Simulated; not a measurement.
# FeNbF6, PBE: a self-consistent calculation at fixed positions

Program: an electronic-structure code (development build), plane waves with its own PAW datasets. The cell is a known structure type with other elements put in, then strained and with its atoms displaced. It was generated, and needn't be a real material.

## Input

Lengths are in Å, energies in eV and positions fractional. Keys for the starting density, mixing and convergence are left out.

```yaml
crystal:
  lattice:
    - [5.315416, 0.009972, -0.007776]
    - [-2.649072, 4.62494, -0.003335]
    - [-0.012688, -3.094048, 4.789133]
  atoms:
    - { symbol: Fe, position: [0.523553, 0.97293, 0.499552] }
    - { symbol: Nb, position: [0.988674, 0.966417, 0.996085] }
    - { symbol: F, position: [0.37173, 0.515825, 0.263757] }
    - { symbol: F, position: [0.778606, 0.101588, 0.202779] }
    - { symbol: F, position: [0.115541, 0.891903, 0.228796] }
    - { symbol: F, position: [0.662405, 0.490953, 0.767678] }
    - { symbol: F, position: [0.222714, 0.888871, 0.744029] }
    - { symbol: F, position: [0.849157, 0.115892, 0.781624] }
kpoints:
  mp_grid: { grid: [4, 5, 4], shift: [0.5, 0.0, 0.0] }
magnetization:
  spin_polarized: false
scf:
  occupations: { method: fermi_dirac }
  lower_state_search: "off"
hamiltonian:
  pseudopotentials: { kind: paw }
  xc: pbe
basis:
  ecutwfc: 420
```

## Result

- Free energy: -13884.0310 eV per cell, -1735.5039 eV per atom (its zero depends on the PAW datasets)
- Energy extrapolated to zero smearing: -13883.9092 eV per cell
- Valence electrons: 71
- k-points at the start of the run: 40
- Spin: not polarised

Electrons near each atom are the smooth valence density's integral over a sphere (radii in Å: Fe 1.40, Nb 1.40, F 0.96). The spheres may overlap, only waves up to 11 Å⁻¹ are summed, and the values aren't ionic charges.

| Atom | Electrons |
|---|---|
| Fe 1 | 15.74 |
| Nb 2 | 12.59 |
| F 3 | 6.74 |
| F 4 | 6.81 |
| F 5 | 6.81 |
| F 6 | 6.74 |
| F 7 | 6.74 |
| F 8 | 6.75 |

Long-wave Fourier components of the smooth valence density, as its integral over the cell times exp(-iG·r), in electrons:

| h k l | d, Å | Re | Im |
|---|---|---|---|
| 0 0 1 | 4.784 | -0.36 | 0.44 |
| 0 1 -1 | 4.410 | -2.98 | -2.05 |
| 1 0 0 | 4.390 | -1.33 | 4.34 |
| 1 -1 0 | 4.384 | -2.45 | 2.64 |
| 1 0 -1 | 3.890 | 29.1 | 1.79 |
| 0 1 0 | 3.885 | 27.2 | 4.19 |
| 1 -1 1 | 3.873 | 28.3 | -6.74 |
| 0 1 -2 | 2.840 | 11.5 | 6.20 |
| 1 -1 -1 | 2.831 | 8.50 | -0.89 |
| 1 0 1 | 2.828 | 12.8 | 1.98 |
| 1 1 -1 | 2.674 | 6.18 | 3.11 |
| 1 -2 1 | 2.665 | -0.01 | -6.30 |
| 2 -1 0 | 2.658 | 1.80 | -7.26 |
| 1 0 -2 | 2.442 | -6.22 | 2.96 |

This state isn't known to be the ground state.
